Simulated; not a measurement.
# Ru2F6, a composed functional: a self-consistent calculation at fixed positions

Program: an electronic-structure code (development build), plane waves with its own PAW datasets. The cell is a known structure type with other elements put in, then strained and with its atoms displaced. It was generated, and needn't be a real material.

## Input

Lengths are in Å, energies in eV and positions fractional. Keys for the starting density, mixing and convergence are left out.

```yaml
crystal:
  lattice:
    - [-0.0247, -2.776813, 4.166255]
    - [2.293695, -1.656259, -4.199647]
    - [3.177139, 1.651583, 4.163673]
  atoms:
    - { symbol: Ru, position: [0.963873, 0.964797, 0.000805] }
    - { symbol: Ru, position: [0.504802, 0.486267, 0.46377] }
    - { symbol: F, position: [0.397638, 0.870351, 0.740469] }
    - { symbol: F, position: [0.099386, 0.251844, 0.762949] }
    - { symbol: F, position: [0.783935, 0.556001, 0.705225] }
    - { symbol: F, position: [0.633977, 0.123196, 0.254453] }
    - { symbol: F, position: [0.964134, 0.767207, 0.201247] }
    - { symbol: F, position: [0.213583, 0.433254, 0.252972] }
kpoints:
  mp_grid: { grid: [3, 3, 2], shift: [0, 0, 0] }
magnetization:
  spin_polarized: false
scf:
  occupations: { method: fermi_dirac, width: 0.1117 }
hamiltonian:
  pseudopotentials: { kind: paw }
  xc:
    exchange: pbe
    correlation: pbe
    exx: { coeff: 0.309, omega: 0.241 }
basis:
  ecutwfc: 420
```

## Result

The hybrid ran on the mesh above. Its free energy and density were then corrected to a 5×4×4 mesh, by adding the change that a PBE run showed between the two meshes.

- Free energy: -16604.4635 eV per cell, -2075.5579 eV per atom (its zero depends on the PAW datasets)
- Valence electrons: 74
- k-points at the start of the run: 10
- Spin: not polarised

Electrons near each atom are the smooth valence density's integral over a sphere (radii in Å: Ru 1.40, F 0.96). The spheres may overlap, only waves up to 11 Å⁻¹ are summed, and the values aren't ionic charges.

| Atom | Electrons |
|---|---|
| Ru 1 | 15.45 |
| Ru 2 | 14.98 |
| F 3 | 6.75 |
| F 4 | 6.73 |
| F 5 | 6.74 |
| F 6 | 6.84 |
| F 7 | 6.81 |
| F 8 | 6.71 |

Long-wave Fourier components of the smooth valence density, as its integral over the cell times exp(-iG·r), in electrons:

| h k l | d, Å | Re | Im |
|---|---|---|---|
| 0 0 1 | 4.647 | 0.23 | -2.74 |
| 1 -1 1 | 4.178 | 1.94 | 0.20 |
| 0 1 0 | 4.151 | -2.64 | 1.26 |
| 1 0 0 | 4.114 | 4.34 | 1.58 |
| 1 -1 0 | 3.703 | 17.5 | -0.56 |
| 0 1 -1 | 3.697 | 24.3 | 2.29 |
| 1 0 1 | 3.660 | 24.6 | 1.56 |
| 1 -1 2 | 2.729 | 14.9 | 0.20 |
| 0 1 1 | 2.716 | 16.6 | 4.36 |
| 1 0 -1 | 2.710 | 17.5 | 0.10 |
| 1 -2 1 | 2.532 | -5.05 | -1.45 |
| 2 -1 1 | 2.503 | 4.00 | 4.67 |
| 1 1 0 | 2.490 | 5.53 | 4.52 |
| 0 1 -2 | 2.351 | -3.60 | 4.03 |

This state isn't known to be the ground state.
